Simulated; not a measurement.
# Cu2La2Se2O2, r2SCAN +U: a self-consistent calculation at fixed positions

Program: an electronic-structure code (development build), plane waves with its own PAW datasets. The cell matches entry 1532344 of the Crystallography Open Database, at 1.004 times its volume per atom.

## Input

Lengths are in Å, energies in eV and positions fractional. Keys for the starting density, mixing and convergence are left out.

```yaml
crystal:
  lattice:
    - [4.07301211, 0.0, 0.0]
    - [0.0, 4.07301211, 0.0]
    - [0.0, 0.0, 8.81024511]
  atoms:
    - { symbol: Cu, position: [0.25, 0.75, 0.5] }
    - { symbol: Cu, position: [0.75, 0.25, 0.5] }
    - { symbol: La, position: [0.25, 0.25, 0.1398] }
    - { symbol: La, position: [0.75, 0.75, 0.8602] }
    - { symbol: Se, position: [0.25, 0.25, 0.6698] }
    - { symbol: Se, position: [0.75, 0.75, 0.3302] }
    - { symbol: O, position: [0.25, 0.75, 0.0] }
    - { symbol: O, position: [0.75, 0.25, 0.0] }
kpoints:
  mp_grid: { grid: [5, 5, 2], shift: [0.0, 0.0, 0.0] }
magnetization:
  spin_polarized: true
scf:
  occupations: { method: fermi_dirac }
hamiltonian:
  pseudopotentials: { kind: paw }
  xc: r2scan
  hubbard:
    projectors: all-electron-ortho-atomic
    sites: [{ species: Cu, l: d, u_eff: 2.74 }]
basis:
  ecutwfc: 500
```

## Result

- Free energy: -37897.4531 eV per cell, -4737.1816 eV per atom (its zero depends on the PAW datasets)
- Energy extrapolated to zero smearing: -37897.4531 eV per cell
- Valence electrons: 104
- k-points at the start of the run: 12
- Spin: collinear, with every site's spin moment under 0.01 μB

Electrons near each atom are the smooth valence density's integral over a sphere (radii in Å: Cu 1.40, La 1.40, Se 1.40, O 0.95). The spheres may overlap, only waves up to 11 Å⁻¹ are summed, and the values aren't ionic charges.

| Atom | Electrons |
|---|---|
| Cu 1 | 18.48 |
| Cu 2 | 18.48 |
| La 3 | 8.26 |
| La 4 | 8.26 |
| Se 5 | 15.20 |
| Se 6 | 15.20 |
| O 7 | 5.75 |
| O 8 | 5.75 |

Long-wave Fourier components of the smooth valence density, as its integral over the cell times exp(-iG·r), in electrons:

| h k l | d, Å | Re | Im |
|---|---|---|---|
| 0 0 1 | 8.810 | -27.5 | 0.00 |
| 0 0 2 | 4.405 | 27.6 | 0.00 |
| 0 1 1 | 3.697 | 13.3 | 0.00 |
| 0 1 -1 | 3.697 | -13.3 | 0.00 |
| 1 0 1 | 3.697 | 13.3 | 0.00 |
| 1 0 -1 | 3.697 | -13.3 | 0.00 |
| 0 1 2 | 2.991 | -26.3 | 0.00 |
| 0 1 -2 | 2.991 | 26.3 | 0.00 |
| 1 0 2 | 2.991 | -26.3 | 0.00 |
| 1 0 -2 | 2.991 | 26.3 | 0.00 |
| 0 0 3 | 2.937 | -5.24 | 0.00 |
| 1 1 0 | 2.880 | 8.93 | 0.00 |
| 1 -1 0 | 2.880 | -8.93 | 0.00 |
| 1 1 1 | 2.737 | -13.9 | 0.00 |

This state isn't known to be the ground state.
